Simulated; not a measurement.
# Y3Ga3Mg3, r2SCAN: a self-consistent calculation at fixed positions

Program: an electronic-structure code (development build), plane waves with its own PAW datasets. The cell is strained, with displaced atoms. It was generated, and needn't be a real material.

## Input

Lengths are in Å, energies in eV and positions fractional. Keys for the starting density, mixing and convergence are left out.

```yaml
crystal:
  lattice:
    - [3.605364, 6.196171, -0.026008]
    - [-3.495769, 6.132896, -0.003314]
    - [-0.013801, -0.010295, 4.269248]
  atoms:
    - { symbol: "Y", position: [0.568584, 0.415453, 0.51875] }
    - { symbol: "Y", position: [0.396245, 0.018453, 0.480393] }
    - { symbol: "Y", position: [0.032367, 0.610449, 0.451073] }
    - { symbol: Ga, position: [0.350647, 0.322847, 0.959204] }
    - { symbol: Ga, position: [0.645326, 0.645504, 0.098444] }
    - { symbol: Ga, position: [0.981454, 0.970118, 0.441226] }
    - { symbol: Mg, position: [0.271952, 0.788809, 0.95805] }
    - { symbol: Mg, position: [0.756478, 0.993862, 0.982224] }
    - { symbol: Mg, position: [0.059097, 0.204127, 0.963458] }
kpoints:
  mp_grid: { grid: [3, 3, 4], shift: [0.0, 0.0, 0.0] }
magnetization:
  spin_polarized: false
scf:
  occupations: { method: tetrahedron }
  lower_state_search: "off"
hamiltonian:
  pseudopotentials: { kind: paw }
  xc: r2scan
basis:
  ecutwfc: 500
```

## Result

- Free energy: -28730.6824 eV per cell, -3192.2980 eV per atom (its zero depends on the PAW datasets)
- Valence electrons: 102
- k-points at the start of the run: 19
- Spin: not polarised

Electrons near each atom are the smooth valence density's integral over a sphere (radii in Å: Y 1.40, Ga 1.40, Mg 1.40). The spheres may overlap, only waves up to 11 Å⁻¹ are summed, and the values aren't ionic charges.

| Atom | Electrons |
|---|---|
| Y 1 | 8.96 |
| Y 2 | 8.95 |
| Y 3 | 9.02 |
| Ga 4 | 12.38 |
| Ga 5 | 12.27 |
| Ga 6 | 12.48 |
| Mg 7 | 9.27 |
| Mg 8 | 9.15 |
| Mg 9 | 9.13 |

Long-wave Fourier components of the smooth valence density, as the integral over the cell of the density times exp(-iG·r), in electrons:

| h k l | d, Å | Re | Im |
|---|---|---|---|
| 1 0 0 | 6.200 | -1.48 | -5.54 |
| 1 1 0 | 6.164 | 6.04 | 2.58 |
| 0 1 0 | 6.106 | 7.16 | 1.58 |
| 0 0 1 | 4.269 | 11.7 | -4.78 |
| 2 1 0 | 3.584 | 7.11 | 6.85 |
| 1 -1 0 | 3.550 | 21.2 | -2.08 |
| 1 2 0 | 3.529 | 13.9 | 8.68 |
| 1 0 -1 | 3.529 | -16.7 | -0.42 |
| 1 1 -1 | 3.517 | -2.11 | -7.85 |
| 0 1 1 | 3.504 | 5.61 | -2.83 |
| 1 0 1 | 3.503 | -1.33 | -4.54 |
| 1 1 1 | 3.502 | -10.4 | -5.61 |
| 0 1 -1 | 3.494 | -11.8 | -4.32 |
| 2 0 0 | 3.100 | 5.04 | -1.26 |

This state isn't known to be the ground state.
